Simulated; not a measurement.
# KTe, PBE with spin-orbit coupling: a self-consistent calculation at fixed positions

Program: an electronic-structure code (development build), plane waves with its own PAW datasets. The cell is a known structure type with other elements put in, then strained and with its atoms displaced. It was generated, and needn't be a real material.

## Input

Lengths are in Å, energies in eV and positions fractional. Keys for the starting density, mixing and convergence are left out.

```yaml
crystal:
  lattice:
    - [-0.029792, 3.401927, 3.445572]
    - [3.457153, -0.053059, 3.468839]
    - [3.405127, 3.373168, -0.001033]
  atoms:
    - { symbol: K, position: [0.019839, 0.999374, 0.958214] }
    - { symbol: Te, position: [0.511908, 0.546447, 0.475062] }
kpoints:
  mp_grid: { grid: [5, 5, 5], shift: [0.5, 0.5, 0.5] }
magnetization:
  noncollinear: true
  spin_orbit: true
scf:
  occupations: { method: fermi_dirac }
hamiltonian:
  pseudopotentials: { kind: paw_fr }
  xc: pbe
basis:
  ecutwfc: 420
```

## Result

- Free energy: -8521.3708 eV per cell, -4260.6854 eV per atom (its zero depends on the PAW datasets)
- Energy extrapolated to zero smearing: -8521.3116 eV per cell
- Valence electrons: 25
- k-points at the start of the run: 63
- Spin: spinor wavefunctions, with every site's spin moment under 0.01 μB

Electrons near each atom are the smooth valence density's integral over a sphere (radii in Å: K 1.40, Te 1.40). The spheres may overlap, only waves up to 11 Å⁻¹ are summed, and the values aren't ionic charges.

| Atom | Electrons |
|---|---|
| K 1 | 7.86 |
| Te 2 | 14.05 |

Long-wave Fourier components of the smooth valence density, as its integral over the cell times exp(-iG·r), in electrons:

| h k l | d, Å | Re | Im |
|---|---|---|---|
| 0 1 0 | 4.021 | -4.91 | 3.37 |
| 1 0 0 | 3.985 | -5.39 | 0.09 |
| 0 0 1 | 3.940 | -5.41 | -0.19 |
| 1 1 1 | 3.938 | -5.14 | 3.27 |
| 1 1 0 | 3.458 | 15.4 | -4.46 |
| 0 1 1 | 3.445 | 15.8 | 0.06 |
| 1 0 1 | 3.413 | 15.9 | 1.62 |
| 1 -1 0 | 2.454 | 11.5 | 1.13 |
| 1 2 1 | 2.448 | 10.7 | -3.09 |
| 0 1 -1 | 2.438 | 10.8 | -4.33 |
| 1 0 -1 | 2.433 | 11.1 | -3.26 |
| 2 1 1 | 2.421 | 11.2 | -2.05 |
| 1 1 2 | 2.396 | 11.1 | 1.15 |
| 0 2 1 | 2.095 | -2.65 | 3.49 |

This state isn't known to be the ground state.
